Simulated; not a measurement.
# Cr6Ga2, a composed functional: a self-consistent calculation at fixed positions

Program: an electronic-structure code (development build), plane waves with its own PAW datasets. The cell matches entry 1524415 of the Crystallography Open Database, at 1.003 times its volume per atom.

## Input

Lengths are in Å, energies in eV and positions fractional. Keys for the starting density, mixing and convergence are left out.

```yaml
crystal:
  lattice:
    - [4.65705, 0.0, 0.0]
    - [0.0, 4.65705, 0.0]
    - [0.0, 0.0, 4.65705]
  atoms:
    - { symbol: Cr, position: [0.25, 0.0, 0.5] }
    - { symbol: Cr, position: [0.5, 0.75, 0.0] }
    - { symbol: Cr, position: [0.75, 0.0, 0.5] }
    - { symbol: Cr, position: [0.5, 0.25, 0.0] }
    - { symbol: Cr, position: [0.0, 0.5, 0.75] }
    - { symbol: Cr, position: [0.0, 0.5, 0.25] }
    - { symbol: Ga, position: [0.0, 0.0, 0.0] }
    - { symbol: Ga, position: [0.5, 0.5, 0.5] }
kpoints:
  mp_grid: { grid: [4, 4, 4], shift: [0.0, 0.0, 0.0] }
magnetization:
  spin_polarized: false
scf:
  occupations: { method: cold, width: 0.0462 }
  lower_state_search: "off"
hamiltonian:
  pseudopotentials: { kind: paw }
  xc: { exchange: { rpw86: 0.66, pbe: 0.34 }, correlation: pbe }
basis:
  ecutwfc: 420
```

## Result

- Free energy: -27964.1652 eV per cell, -3495.5206 eV per atom (its zero depends on the PAW datasets)
- Energy extrapolated to zero smearing: -27964.1653 eV per cell
- Valence electrons: 110
- k-points at the start of the run: 10
- Spin: not polarised

Electrons near each atom are the smooth valence density's integral over a sphere (radii in Å: Cr 1.40, Ga 1.40). The spheres may overlap, only waves up to 11 Å⁻¹ are summed, and the values aren't ionic charges.

| Atom | Electrons |
|---|---|
| Cr 1 | 13.74 |
| Cr 2 | 13.74 |
| Cr 3 | 13.74 |
| Cr 4 | 13.74 |
| Cr 5 | 13.74 |
| Cr 6 | 13.74 |
| Ga 7 | 12.68 |
| Ga 8 | 12.68 |

Long-wave Fourier components of the smooth valence density, as its integral over the cell times exp(-iG·r), in electrons:

| h k l | d, Å | Re | Im |
|---|---|---|---|
| 0 1 1 | 3.293 | -0.83 | 0.00 |
| 0 1 -1 | 3.293 | -0.83 | 0.00 |
| 1 0 1 | 3.293 | -0.83 | 0.00 |
| 1 0 -1 | 3.293 | -0.83 | 0.00 |
| 1 1 0 | 3.293 | -0.83 | 0.00 |
| 1 -1 0 | 3.293 | -0.83 | 0.00 |
| 0 0 2 | 2.329 | 30.9 | 0.00 |
| 0 2 0 | 2.329 | 30.9 | 0.00 |
| 2 0 0 | 2.329 | 30.9 | 0.00 |
| 0 1 2 | 2.083 | 27.3 | 0.00 |
| 0 1 -2 | 2.083 | 27.3 | 0.00 |
| 0 2 1 | 2.083 | -27.3 | 0.00 |
| 0 2 -1 | 2.083 | -27.3 | 0.00 |
| 1 0 2 | 2.083 | -27.3 | 0.00 |

This state isn't known to be the ground state.
